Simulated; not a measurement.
# Yb2Ce2Se6, PBE: a self-consistent calculation at fixed positions

Program: an electronic-structure code (development build), plane waves with its own PAW datasets. The cell is strained, with displaced atoms. It was generated, and needn't be a real material.

## Input

Lengths are in Å, energies in eV and positions fractional. Keys for the starting density, mixing and convergence are left out.

```yaml
crystal:
  lattice:
    - [4.062399, -0.021254, 0.067037]
    - [2.065708, -6.612503, 0.013927]
    - [-0.164701, -0.029646, -9.89286]
  atoms:
    - { symbol: Yb, position: [0.008609, 0.048589, 0.992581] }
    - { symbol: Yb, position: [0.005239, 0.048801, 0.499869] }
    - { symbol: Ce, position: [0.682476, 0.539046, 0.75063] }
    - { symbol: Ce, position: [0.267196, 0.494551, 0.285771] }
    - { symbol: Se, position: [0.050874, 0.830086, 0.735558] }
    - { symbol: Se, position: [0.913523, 0.131201, 0.26365] }
    - { symbol: Se, position: [0.296278, 0.269413, 0.907397] }
    - { symbol: Se, position: [0.746319, 0.703809, 0.430976] }
    - { symbol: Se, position: [0.687927, 0.697103, 0.04528] }
    - { symbol: Se, position: [0.417486, 0.280884, 0.530874] }
kpoints:
  mp_grid: { grid: [5, 3, 2], shift: [0.5, 0.5, 0.5] }
magnetization:
  spin_polarized: false
scf:
  occupations: { method: fermi_dirac }
  lower_state_search: "off"
hamiltonian:
  pseudopotentials: { kind: paw }
  xc: pbe
basis:
  ecutwfc: 420
```

## Result

- Free energy: -73570.2649 eV per cell, -7357.0265 eV per atom (its zero depends on the PAW datasets)
- Energy extrapolated to zero smearing: -73569.9598 eV per cell
- Valence electrons: 168
- k-points at the start of the run: 15
- Spin: not polarised

Electrons near each atom are the smooth valence density's integral over a sphere (radii in Å: Yb 1.40, Ce 1.40, Se 1.40). The spheres may overlap, only waves up to 11 Å⁻¹ are summed, and the values aren't ionic charges.

| Atom | Electrons |
|---|---|
| Yb 1 | 22.16 |
| Yb 2 | 22.36 |
| Ce 3 | 9.28 |
| Ce 4 | 9.30 |
| Se 5 | 15.18 |
| Se 6 | 15.22 |
| Se 7 | 15.23 |
| Se 8 | 15.11 |
| Se 9 | 14.93 |
| Se 10 | 15.29 |

Long-wave Fourier components of the smooth valence density, as its integral over the cell times exp(-iG·r), in electrons:

| h k l | d, Å | Re | Im |
|---|---|---|---|
| 0 0 1 | 9.889 | -6.50 | 1.92 |
| 0 1 0 | 6.601 | 26.2 | -10.0 |
| 0 1 1 | 5.506 | -4.10 | 2.05 |
| 0 1 -1 | 5.475 | 5.85 | 2.68 |
| 0 0 2 | 4.944 | 36.9 | 15.9 |
| 0 1 2 | 3.969 | 33.2 | -15.0 |
| 0 1 -2 | 3.946 | 16.3 | -11.1 |
| 1 1 0 | 3.893 | 20.9 | -2.83 |
| 1 0 0 | 3.870 | 37.0 | 6.30 |
| 1 1 -1 | 3.660 | 2.54 | -13.1 |
| 1 0 -1 | 3.645 | -13.5 | -0.86 |
| 1 1 1 | 3.586 | -14.4 | -14.5 |
| 1 0 1 | 3.563 | 16.4 | -5.75 |
| 0 2 0 | 3.301 | -9.70 | -30.3 |

This state isn't known to be the ground state.
